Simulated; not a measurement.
# Cu3NbS4SiCaO4Y2, r2SCAN: a self-consistent calculation at fixed positions

Program: an electronic-structure code (development build), plane waves with its own PAW datasets. The cell is a stack of two films. It was generated, and needn't be a real material.

## Input

Lengths are in Å, energies in eV and positions fractional. Keys for the starting density, mixing and convergence are left out.

```yaml
crystal:
  lattice:
    - [5.248929, -0.001977, -0.00187]
    - [-0.243644, -5.25315, -0.000383]
    - [-0.003535, 0.000892, 9.907219]
  atoms:
    - { symbol: Cu, position: [0.798507, 0.348066, 0.49421] }
    - { symbol: Cu, position: [0.295869, 0.83275, 0.498058] }
    - { symbol: Cu, position: [0.782269, 0.840399, 0.218286] }
    - { symbol: Nb, position: [0.793379, 0.846386, 0.488299] }
    - { symbol: S, position: [0.032433, 0.094617, 0.06741] }
    - { symbol: S, position: [0.559599, 0.069755, 0.363526] }
    - { symbol: S, position: [0.542094, 0.602464, 0.070315] }
    - { symbol: S, position: [0.035306, 0.596076, 0.360833] }
    - { symbol: Si, position: [0.599986, 0.750902, 0.665748] }
    - { symbol: Ca, position: [0.123438, 0.247594, 0.662561] }
    - { symbol: O, position: [0.756642, 0.88584, 0.807216] }
    - { symbol: O, position: [0.656465, 0.420454, 0.666938] }
    - { symbol: O, position: [0.247433, 0.39136, 0.890569] }
    - { symbol: O, position: [0.281612, 0.79427, 0.662816] }
    - { symbol: "Y", position: [0.613157, 0.248141, 0.846449] }
    - { symbol: "Y", position: [0.107486, 0.750854, 0.849964] }
kpoints:
  mp_grid: { grid: [4, 4, 2], shift: [0.0, 0.5, 0.0] }
magnetization:
  spin_polarized: false
scf:
  occupations: { method: fermi_dirac, width: 0.1274 }
  lower_state_search: "off"
hamiltonian:
  pseudopotentials: { kind: paw }
  xc: r2scan
basis:
  ecutwfc: 500
```

## Result

- Free energy: -40538.4725 eV per cell, -2533.6545 eV per atom (its zero depends on the PAW datasets)
- Energy extrapolated to zero smearing: -40538.2843 eV per cell
- Valence electrons: 154
- k-points at the start of the run: 16
- Spin: not polarised

Electrons near each atom are the smooth valence density's integral over a sphere (radii in Å: Cu 1.40, Nb 1.40, S 1.32, Si 1.40, Ca 1.40, O 0.95, Y 1.40). The spheres may overlap, only waves up to 11 Å⁻¹ are summed, and the values aren't ionic charges.

| Atom | Electrons |
|---|---|
| Cu 1 | 19.25 |
| Cu 2 | 20.00 |
| Cu 3 | 18.77 |
| Nb 4 | 12.42 |
| S 5 | 5.15 |
| S 6 | 5.71 |
| S 7 | 5.16 |
| S 8 | 5.59 |
| Si 9 | 5.87 |
| Ca 10 | 8.60 |
| O 11 | 5.89 |
| O 12 | 5.88 |
| O 13 | 5.70 |
| O 14 | 6.05 |
| Y 15 | 9.28 |
| Y 16 | 9.29 |

Long-wave Fourier components of the smooth valence density, as its integral over the cell times exp(-iG·r), in electrons:

| h k l | d, Å | Re | Im |
|---|---|---|---|
| 0 0 1 | 9.907 | -36.6 | 13.3 |
| 0 1 0 | 5.253 | 11.1 | 22.1 |
| 1 0 0 | 5.243 | 6.77 | 23.1 |
| 0 0 2 | 4.954 | 14.9 | 3.77 |
| 0 1 -1 | 4.641 | -18.7 | 4.37 |
| 0 1 1 | 4.641 | 13.0 | -16.8 |
| 1 0 -1 | 4.636 | -21.4 | -2.12 |
| 1 0 1 | 4.633 | 18.0 | -9.96 |
| 1 -1 0 | 3.799 | -8.34 | -0.40 |
| 1 1 0 | 3.629 | 8.95 | 0.17 |
| 0 1 -2 | 3.604 | -9.10 | -4.39 |
| 0 1 2 | 3.604 | -3.00 | -7.84 |
| 1 0 -2 | 3.602 | -1.60 | -9.44 |
| 1 0 2 | 3.599 | 1.43 | -8.96 |

This state isn't known to be the ground state.
